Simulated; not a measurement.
# Na4Mg2Pb2, r2SCAN: a self-consistent calculation at fixed positions

Program: an electronic-structure code (development build), plane waves with its own PAW datasets. The cell is strained, with displaced atoms. It was generated, and needn't be a real material.

## Input

Lengths are in Å, energies in eV and positions fractional. Keys for the starting density, mixing and convergence are left out.

```yaml
crystal:
  lattice:
    - [5.160432, -0.050515, -0.11463]
    - [-2.623963, 4.507858, -0.008491]
    - [-0.228161, -0.151244, 9.988959]
  atoms:
    - { symbol: Na, position: [0.315549, 0.680633, 0.586843] }
    - { symbol: Na, position: [0.69004, 0.335045, 0.051935] }
    - { symbol: Na, position: [0.327242, 0.650331, 0.912779] }
    - { symbol: Na, position: [0.597174, 0.286587, 0.389322] }
    - { symbol: Mg, position: [0.045437, 0.035621, 0.226463] }
    - { symbol: Mg, position: [0.043923, 0.966277, 0.757754] }
    - { symbol: Pb, position: [0.308291, 0.660774, 0.212256] }
    - { symbol: Pb, position: [0.668536, 0.332579, 0.744341] }
kpoints:
  mp_grid: { grid: [4, 4, 2], shift: [0.0, 0.5, 0.5] }
magnetization:
  spin_polarized: false
scf:
  occupations: { method: fermi_dirac }
  lower_state_search: "off"
hamiltonian:
  pseudopotentials: { kind: paw }
  xc: r2scan
basis:
  ecutwfc: 500
```

## Result

- Free energy: -33650.3167 eV per cell, -4206.2896 eV per atom (its zero depends on the PAW datasets)
- Energy extrapolated to zero smearing: -33650.3071 eV per cell
- Valence electrons: 84
- k-points at the start of the run: 16
- Spin: not polarised

Electrons near each atom are the smooth valence density's integral over a sphere (radii in Å: Na 1.40, Mg 1.40, Pb 1.40). The spheres may overlap, only waves up to 11 Å⁻¹ are summed, and the values aren't ionic charges.

| Atom | Electrons |
|---|---|
| Na 1 | 8.23 |
| Na 2 | 8.28 |
| Na 3 | 8.30 |
| Na 4 | 8.24 |
| Mg 5 | 8.81 |
| Mg 6 | 8.83 |
| Pb 7 | 12.17 |
| Pb 8 | 12.18 |

Long-wave Fourier components of the smooth valence density, as the integral over the cell of the density times exp(-iG·r), in electrons:

| h k l | d, Å | Re | Im |
|---|---|---|---|
| 0 0 1 | 9.978 | 6.05 | 1.13 |
| 0 0 2 | 4.989 | -22.7 | -4.53 |
| 1 -1 0 | 4.509 | -12.1 | -5.49 |
| 0 1 0 | 4.480 | -8.00 | -1.22 |
| 1 0 0 | 4.430 | -8.66 | -7.39 |
| 1 -1 -1 | 4.147 | -7.46 | 3.75 |
| 0 1 -1 | 4.135 | -2.98 | 2.27 |
| 1 0 -1 | 4.132 | 8.38 | 0.45 |
| 1 -1 1 | 4.072 | 6.25 | 1.37 |
| 0 1 1 | 4.042 | -2.87 | -0.33 |
| 1 0 1 | 3.970 | -3.02 | 0.71 |
| 1 0 -2 | 3.405 | -9.23 | 7.98 |
| 1 -1 -2 | 3.387 | -17.0 | 2.36 |
| 0 1 -2 | 3.385 | -18.0 | -0.01 |

This state isn't known to be the ground state.
